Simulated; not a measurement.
# Hf4CuSi4, PBE: a self-consistent calculation at fixed positions

Program: an electronic-structure code (development build), plane waves with its own PAW datasets. The cell is strained, with displaced atoms. It was generated, and needn't be a real material.

## Input

Lengths are in Å, energies in eV and positions fractional. Keys for the starting density, mixing and convergence are left out.

```yaml
crystal:
  lattice:
    - [-0.02256, 3.781838, -0.001962]
    - [4.826492, -1.920082, 0.037587]
    - [-1.960371, 1.906609, -8.35203]
  atoms:
    - { symbol: Hf, position: [0.129797, 0.824261, 0.60899] }
    - { symbol: Hf, position: [0.873526, 0.156768, 0.366008] }
    - { symbol: Hf, position: [0.760792, 0.377969, 0.855583] }
    - { symbol: Hf, position: [0.276431, 0.683551, 0.168504] }
    - { symbol: Cu, position: [0.969004, 0.019899, 0.98943] }
    - { symbol: Si, position: [0.368426, 0.355905, 0.616511] }
    - { symbol: Si, position: [0.612474, 0.6403, 0.406039] }
    - { symbol: Si, position: [0.449461, 0.764224, 0.857848] }
    - { symbol: Si, position: [0.57397, 0.221949, 0.140108] }
kpoints:
  mp_grid: { grid: [5, 4, 2], shift: [0.0, 0.5, 0.0] }
magnetization:
  spin_polarized: false
scf:
  occupations: { method: fermi_dirac }
  lower_state_search: "off"
hamiltonian:
  pseudopotentials: { kind: paw }
  xc: pbe
basis:
  ecutwfc: 420
```

## Result

- Free energy: -72059.2984 eV per cell, -8006.5887 eV per atom (its zero depends on the PAW datasets)
- Energy extrapolated to zero smearing: -72059.2415 eV per cell
- Valence electrons: 139
- k-points at the start of the run: 20
- Spin: not polarised

Electrons near each atom are the smooth valence density's integral over a sphere (radii in Å: Hf 1.40, Cu 1.40, Si 1.40). The spheres may overlap, only waves up to 11 Å⁻¹ are summed, and the values aren't ionic charges.

| Atom | Electrons |
|---|---|
| Hf 1 | 24.11 |
| Hf 2 | 24.08 |
| Hf 3 | 24.05 |
| Hf 4 | 24.03 |
| Cu 5 | 19.01 |
| Si 6 | 3.67 |
| Si 7 | 3.78 |
| Si 8 | 3.78 |
| Si 9 | 3.87 |

Long-wave Fourier components of the smooth valence density, as its integral over the cell times exp(-iG·r), in electrons:

| h k l | d, Å | Re | Im |
|---|---|---|---|
| 0 0 1 | 8.336 | 8.98 | -3.21 |
| 0 1 0 | 4.681 | 11.7 | 3.99 |
| 0 1 -1 | 4.564 | -12.1 | 1.79 |
| 0 0 2 | 4.168 | 2.43 | 4.70 |
| 0 1 1 | 3.725 | -6.89 | -10.4 |
| 0 1 -2 | 3.554 | -32.6 | 0.50 |
| 1 -1 1 | 3.508 | 44.8 | 6.56 |
| 1 0 0 | 3.479 | 34.5 | 3.06 |
| 1 -1 0 | 3.384 | -23.8 | 3.64 |
| 1 0 1 | 3.360 | -14.6 | 10.2 |
| 1 -1 2 | 3.101 | 8.16 | 1.33 |
| 1 0 -1 | 3.080 | 6.04 | 4.08 |
| 1 -1 -1 | 2.861 | -34.2 | 0.77 |
| 1 0 2 | 2.848 | -39.1 | 9.31 |

This state isn't known to be the ground state.
